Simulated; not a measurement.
# Eu2O2I2, a composed functional: a self-consistent calculation at fixed positions

Program: an electronic-structure code (development build), plane waves with its own PAW datasets. The cell is a slab in vacuum. It was generated, and needn't be a real material.

## Input

Lengths are in Å, energies in eV and positions fractional. Keys for the starting density, mixing and convergence are left out.

```yaml
crystal:
  lattice:
    - [9.388534, 0.0, 0.0]
    - [-0.000155, -5.802059, 0.0]
    - [0.0, 0.0, 15.500766]
  atoms:
    - { symbol: Eu, position: [0.095212, 0.131156, 0.134328] }
    - { symbol: Eu, position: [0.853594, 0.610456, 0.130254] }
    - { symbol: O, position: [0.989949, 0.87951, 0.043215] }
    - { symbol: O, position: [0.008941, 0.35908, 0.037078] }
    - { symbol: I, position: [0.679723, 0.147622, 0.145616] }
    - { symbol: I, position: [0.307097, 0.642951, 0.140711] }
kpoints:
  mp_grid: { grid: [2, 3, 1], shift: [0.0, 0.0, 0.0] }
magnetization:
  spin_polarized: false
scf:
  occupations: { method: fermi_dirac }
  lower_state_search: "off"
hamiltonian:
  pseudopotentials: { kind: paw }
  xc: { exchange: { b88: 0.67, slater: 0.33 }, correlation: pbe }
basis:
  ecutwfc: 420
```

## Result

- Free energy: -33414.2446 eV per cell, -5569.0408 eV per atom (its zero depends on the PAW datasets)
- Energy extrapolated to zero smearing: -33413.3719 eV per cell
- Valence electrons: 80
- k-points at the start of the run: 4
- Spin: not polarised

Electrons near each atom are the smooth valence density's integral over a sphere (radii in Å: Eu 1.40, O 0.95, I 1.40). The spheres may overlap, only waves up to 11 Å⁻¹ are summed, and the values aren't ionic charges.

| Atom | Electrons |
|---|---|
| Eu 1 | 14.81 |
| Eu 2 | 14.65 |
| O 3 | 5.42 |
| O 4 | 5.43 |
| I 5 | 15.08 |
| I 6 | 15.05 |

Long-wave Fourier components of the smooth valence density, as the integral over the cell of the density times exp(-iG·r), in electrons:

| h k l | d, Å | Re | Im |
|---|---|---|---|
| 0 0 1 | 15.501 | 54.7 | -53.1 |
| 1 0 0 | 9.389 | 21.7 | 3.00 |
| 1 0 1 | 8.030 | 20.9 | -7.30 |
| 1 0 -1 | 8.030 | 16.4 | 11.1 |
| 0 0 2 | 7.750 | 0.67 | -66.0 |
| 1 0 2 | 5.977 | 13.8 | -15.0 |
| 1 0 -2 | 5.977 | 8.43 | 14.1 |
| 0 1 0 | 5.802 | -1.03 | -2.10 |
| 0 1 1 | 5.434 | -2.43 | -0.56 |
| 0 1 -1 | 5.434 | 0.58 | -1.66 |
| 0 0 3 | 5.167 | -38.7 | -35.9 |
| 1 -1 0 | 4.936 | -6.61 | 5.67 |
| 1 1 0 | 4.936 | 9.16 | 0.83 |
| 1 -1 1 | 4.703 | 1.13 | 9.19 |

This state isn't known to be the ground state. Spin polarisation was switched off, and a magnetic state may lie much lower.
